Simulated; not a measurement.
# YTaBa2F6, r2SCAN: a self-consistent calculation at fixed positions

Program: an electronic-structure code (development build), plane waves with its own PAW datasets. The cell is a known structure type with other elements put in, at an estimated volume. It was generated, and needn't be a real material.

## Input

Lengths are in Å, energies in eV and positions fractional. Keys for the starting density, mixing and convergence are left out.

```yaml
crystal:
  lattice:
    - [0.0, 4.355824, 4.355824]
    - [4.355824, 0.0, 4.355824]
    - [4.355824, 4.355824, 0.0]
  atoms:
    - { symbol: "Y", position: [0.0, 0.0, 0.0] }
    - { symbol: Ta, position: [0.5, 0.5, 0.5] }
    - { symbol: Ba, position: [0.25, 0.25, 0.25] }
    - { symbol: Ba, position: [0.75, 0.75, 0.75] }
    - { symbol: F, position: [0.74, 0.26, 0.26] }
    - { symbol: F, position: [0.26, 0.74, 0.26] }
    - { symbol: F, position: [0.26, 0.74, 0.74] }
    - { symbol: F, position: [0.74, 0.26, 0.74] }
    - { symbol: F, position: [0.26, 0.26, 0.74] }
    - { symbol: F, position: [0.74, 0.74, 0.26] }
kpoints:
  mp_grid: { grid: [4, 4, 4], shift: [0.0, 0.0, 0.0] }
magnetization:
  spin_polarized: false
scf:
  occupations: { method: fermi_dirac }
  lower_state_search: "off"
hamiltonian:
  pseudopotentials: { kind: paw }
  xc: r2scan
basis:
  ecutwfc: 500
```

## Result

- Free energy: -30598.1384 eV per cell, -3059.8138 eV per atom (its zero depends on the PAW datasets)
- Energy extrapolated to zero smearing: -30597.9579 eV per cell
- Valence electrons: 86
- k-points at the start of the run: 8
- Spin: not polarised

Electrons near each atom are the smooth valence density's integral over a sphere (radii in Å: Y 1.40, Ta 1.40, Ba 1.40, F 0.96). The spheres may overlap, only waves up to 11 Å⁻¹ are summed, and the values aren't ionic charges.

| Atom | Electrons |
|---|---|
| Y 1 | 9.13 |
| Ta 2 | 11.64 |
| Ba 3 | 7.43 |
| Ba 4 | 7.43 |
| F 5 | 6.77 |
| F 6 | 6.77 |
| F 7 | 6.77 |
| F 8 | 6.77 |
| F 9 | 6.77 |
| F 10 | 6.77 |

Long-wave Fourier components of the smooth valence density, as its integral over the cell times exp(-iG·r), in electrons:

| h k l | d, Å | Re | Im |
|---|---|---|---|
| 0 0 1 | 5.030 | -4.32 | 0.00 |
| 0 1 0 | 5.030 | -4.32 | 0.00 |
| 1 0 0 | 5.030 | -4.32 | 0.00 |
| 1 1 1 | 5.030 | -4.32 | 0.00 |
| 0 1 1 | 4.356 | 17.7 | 0.00 |
| 1 0 1 | 4.356 | 17.7 | 0.00 |
| 1 1 0 | 4.356 | 17.7 | 0.00 |
| 0 1 -1 | 3.080 | 8.56 | 0.00 |
| 1 0 -1 | 3.080 | 8.56 | 0.00 |
| 1 1 2 | 3.080 | 8.56 | 0.00 |
| 1 2 1 | 3.080 | 8.56 | 0.00 |
| 1 -1 0 | 3.080 | 8.56 | 0.00 |
| 2 1 1 | 3.080 | 8.56 | 0.00 |
| 0 1 2 | 2.627 | -0.50 | 0.00 |

This state isn't known to be the ground state.
